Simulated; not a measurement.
# Ge2Ag2Ba, PBEsol: a self-consistent calculation at fixed positions

Program: an electronic-structure code (development build), plane waves with its own PAW datasets. The cell is strained, with displaced atoms. It was generated, and needn't be a real material.

## Input

Lengths are in Å, energies in eV and positions fractional. Keys for the starting density, mixing and convergence are left out.

```yaml
crystal:
  lattice:
    - [-0.029444, 4.685139, 0.010991]
    - [4.60446, -0.029444, -0.004568]
    - [2.292839, 2.315021, -5.319638]
  atoms:
    - { symbol: Ge, position: [0.371055, 0.34448, 0.239432] }
    - { symbol: Ge, position: [0.596096, 0.654534, 0.737423] }
    - { symbol: Ag, position: [0.791364, 0.2381, 0.480996] }
    - { symbol: Ag, position: [0.235701, 0.727004, 0.521782] }
    - { symbol: Ba, position: [0.954954, 0.980759, 0.961671] }
kpoints:
  mp_grid: { grid: [4, 4, 4], shift: [0.5, 0.5, 0.0] }
magnetization:
  spin_polarized: false
scf:
  occupations: { method: gaussian, width: 0.2444 }
  lower_state_search: "off"
hamiltonian:
  pseudopotentials: { kind: paw }
  xc: pbesol
basis:
  ecutwfc: 420
```

## Result

- Free energy: -29415.4523 eV per cell, -5883.0905 eV per atom (its zero depends on the PAW datasets)
- Energy extrapolated to zero smearing: -29415.4186 eV per cell
- Valence electrons: 76
- k-points at the start of the run: 32
- Spin: not polarised

Electrons near each atom are the smooth valence density's integral over a sphere (radii in Å: Ge 1.40, Ag 1.40, Ba 1.40). The spheres may overlap, only waves up to 11 Å⁻¹ are summed, and the values aren't ionic charges.

| Atom | Electrons |
|---|---|
| Ge 1 | 12.87 |
| Ge 2 | 12.97 |
| Ag 3 | 18.17 |
| Ag 4 | 18.16 |
| Ba 5 | 7.42 |

Long-wave Fourier components of the smooth valence density, as its integral over the cell times exp(-iG·r), in electrons:

| h k l | d, Å | Re | Im |
|---|---|---|---|
| 0 0 1 | 5.323 | -26.2 | 1.92 |
| 1 0 0 | 4.295 | -6.55 | -0.66 |
| 1 0 1 | 4.280 | -11.1 | 0.39 |
| 0 1 1 | 4.229 | -16.3 | 0.26 |
| 0 1 0 | 4.223 | -8.34 | 0.52 |
| 1 -1 0 | 3.305 | -2.68 | 7.79 |
| 1 1 1 | 3.263 | -3.72 | 5.51 |
| 1 0 -1 | 2.835 | 8.05 | 1.06 |
| 1 0 2 | 2.822 | 14.1 | 5.79 |
| 1 -1 -1 | 2.814 | 30.5 | -4.41 |
| 0 1 2 | 2.813 | 18.2 | 3.72 |
| 0 1 -1 | 2.808 | 22.2 | -0.96 |
| 1 -1 1 | 2.802 | 21.2 | -4.55 |
| 1 1 0 | 2.784 | 24.0 | 1.49 |

This state isn't known to be the ground state.
